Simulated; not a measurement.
# Tl3O3Mg3, r2SCAN: a self-consistent calculation at fixed positions

Program: an electronic-structure code (development build), plane waves with its own PAW datasets. The cell is a known structure type with other elements put in, then strained and with its atoms displaced. It was generated, and needn't be a real material.

## Input

Lengths are in Å, energies in eV and positions fractional. Keys for the starting density, mixing and convergence are left out.

```yaml
crystal:
  lattice:
    - [3.705835, 5.691573, -0.010619]
    - [-3.413697, 5.522907, -0.160915]
    - [0.09209, -0.060682, 4.405081]
  atoms:
    - { symbol: Tl, position: [0.312801, 0.342401, 0.512914] }
    - { symbol: Tl, position: [0.672686, 0.649896, 0.518326] }
    - { symbol: O, position: [0.555073, 0.425108, 0.981047] }
    - { symbol: O, position: [0.43181, 0.983956, 0.986373] }
    - { symbol: O, position: [0.988409, 0.586261, 0.966044] }
    - { symbol: Tl, position: [0.001545, 0.011498, 0.004195] }
    - { symbol: Mg, position: [0.238683, 0.760191, 0.517734] }
    - { symbol: Mg, position: [0.759022, 0.989307, 0.513389] }
    - { symbol: Mg, position: [0.995894, 0.2224, 0.531188] }
kpoints:
  mp_grid: { grid: [3, 3, 4], shift: [0.5, 0.0, 0.0] }
magnetization:
  spin_polarized: false
scf:
  occupations: { method: fermi_dirac }
  lower_state_search: "off"
hamiltonian:
  pseudopotentials: { kind: paw }
  xc: r2scan
basis:
  ecutwfc: 500
```

## Result

- Free energy: -41849.6068 eV per cell, -4649.9563 eV per atom (its zero depends on the PAW datasets)
- Energy extrapolated to zero smearing: -41849.5306 eV per cell
- Valence electrons: 87
- k-points at the start of the run: 19
- Spin: not polarised

Electrons near each atom are the smooth valence density's integral over a sphere (radii in Å: Tl 1.40, O 0.95, Mg 1.40). The spheres may overlap, only waves up to 11 Å⁻¹ are summed, and the values aren't ionic charges.

| Atom | Electrons |
|---|---|
| Tl 1 | 11.27 |
| Tl 2 | 11.28 |
| O 3 | 5.35 |
| O 4 | 5.35 |
| O 5 | 5.37 |
| Tl 6 | 11.49 |
| Mg 7 | 8.98 |
| Mg 8 | 8.96 |
| Mg 9 | 9.21 |

Long-wave Fourier components of the smooth valence density, as its integral over the cell times exp(-iG·r), in electrons:

| h k l | d, Å | Re | Im |
|---|---|---|---|
| 1 0 0 | 6.144 | 6.73 | -0.32 |
| 0 1 0 | 5.869 | 5.02 | 0.54 |
| 1 1 0 | 5.600 | 5.92 | -1.01 |
| 0 0 1 | 4.401 | -17.3 | 6.97 |
| 1 0 1 | 3.613 | 2.07 | 0.84 |
| 0 1 -1 | 3.611 | 4.35 | 0.86 |
| 1 -1 0 | 3.554 | 13.5 | 6.69 |
| 1 0 -1 | 3.543 | 2.20 | -0.77 |
| 1 1 -1 | 3.513 | 2.63 | 0.42 |
| 0 1 1 | 3.437 | 3.93 | -1.37 |
| 1 1 1 | 3.410 | 3.80 | -0.59 |
| 2 1 0 | 3.376 | 11.7 | -6.14 |
| 1 2 0 | 3.239 | 10.2 | 2.43 |
| 2 0 0 | 3.072 | 2.23 | 0.43 |

This state isn't known to be the ground state.
